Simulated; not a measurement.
# Sr2H2I2, Hartree-Fock: a self-consistent calculation at fixed positions

Program: an electronic-structure code (development build), plane waves with its own PAW datasets. The cell is strained, with displaced atoms. It was generated, and needn't be a real material.

## Input

Lengths are in Å, energies in eV and positions fractional. Keys for the starting density, mixing and convergence are left out.

```yaml
crystal:
  lattice:
    - [4.278528, -0.017492, 0.012994]
    - [-0.017492, 4.296843, -0.013699]
    - [0.02512, -0.026483, 8.267012]
  atoms:
    - { symbol: Sr, position: [0.044944, 0.454061, 0.195304] }
    - { symbol: Sr, position: [0.52683, 0.977414, 0.795442] }
    - { symbol: H, position: [0.970109, 0.006277, 0.015357] }
    - { symbol: H, position: [0.460693, 0.435052, 0.016286] }
    - { symbol: I, position: [0.964268, 0.463518, 0.711859] }
    - { symbol: I, position: [0.483588, 0.972512, 0.282377] }
kpoints:
  mp_grid: { grid: [3, 3, 1], shift: [0, 0, 0] }
magnetization:
  spin_polarized: false
scf:
  occupations: { method: cold, width: 0.2054 }
hamiltonian:
  pseudopotentials: { kind: paw }
  xc: hf
basis:
  ecutwfc: 420
```

## Result

The hybrid ran on the mesh above. Its free energy and density were then corrected to a 4×4×2 mesh, by adding the change that a PBE run showed between the two meshes.

- Free energy: -21942.8369 eV per cell, -3657.1395 eV per atom (its zero depends on the PAW datasets)
- Valence electrons: 56
- k-points at the start of the run: 5
- Spin: not polarised

Electrons near each atom are the smooth valence density's integral over a sphere (radii in Å: Sr 1.40, H 0.66, I 1.40). The spheres may overlap, only waves up to 11 Å⁻¹ are summed, and the values aren't ionic charges.

| Atom | Electrons |
|---|---|
| Sr 1 | 8.03 |
| Sr 2 | 7.99 |
| H 3 | 0.66 |
| H 4 | 0.67 |
| I 5 | 15.30 |
| I 6 | 15.29 |

Long-wave Fourier components of the smooth valence density, as its integral over the cell times exp(-iG·r), in electrons:

| h k l | d, Å | Re | Im |
|---|---|---|---|
| 0 0 1 | 8.267 | 0.62 | -0.24 |
| 0 1 0 | 4.297 | 0.42 | -2.10 |
| 1 0 0 | 4.278 | -0.40 | 0.78 |
| 0 0 2 | 4.133 | -30.9 | -1.78 |
| 0 1 -1 | 3.822 | -2.15 | 11.9 |
| 1 0 1 | 3.809 | -6.44 | 11.8 |
| 0 1 1 | 3.803 | 2.53 | -13.0 |
| 1 0 -1 | 3.790 | 6.29 | -13.3 |
| 1 -1 0 | 3.044 | -27.1 | 4.73 |
| 1 1 0 | 3.019 | -26.6 | -6.51 |
| 0 1 -2 | 2.988 | 2.26 | -13.3 |
| 1 0 2 | 2.982 | 1.11 | -14.6 |
| 0 1 2 | 2.969 | -3.72 | 14.2 |
| 1 0 -2 | 2.964 | 0.64 | 13.0 |

This state isn't known to be the ground state.
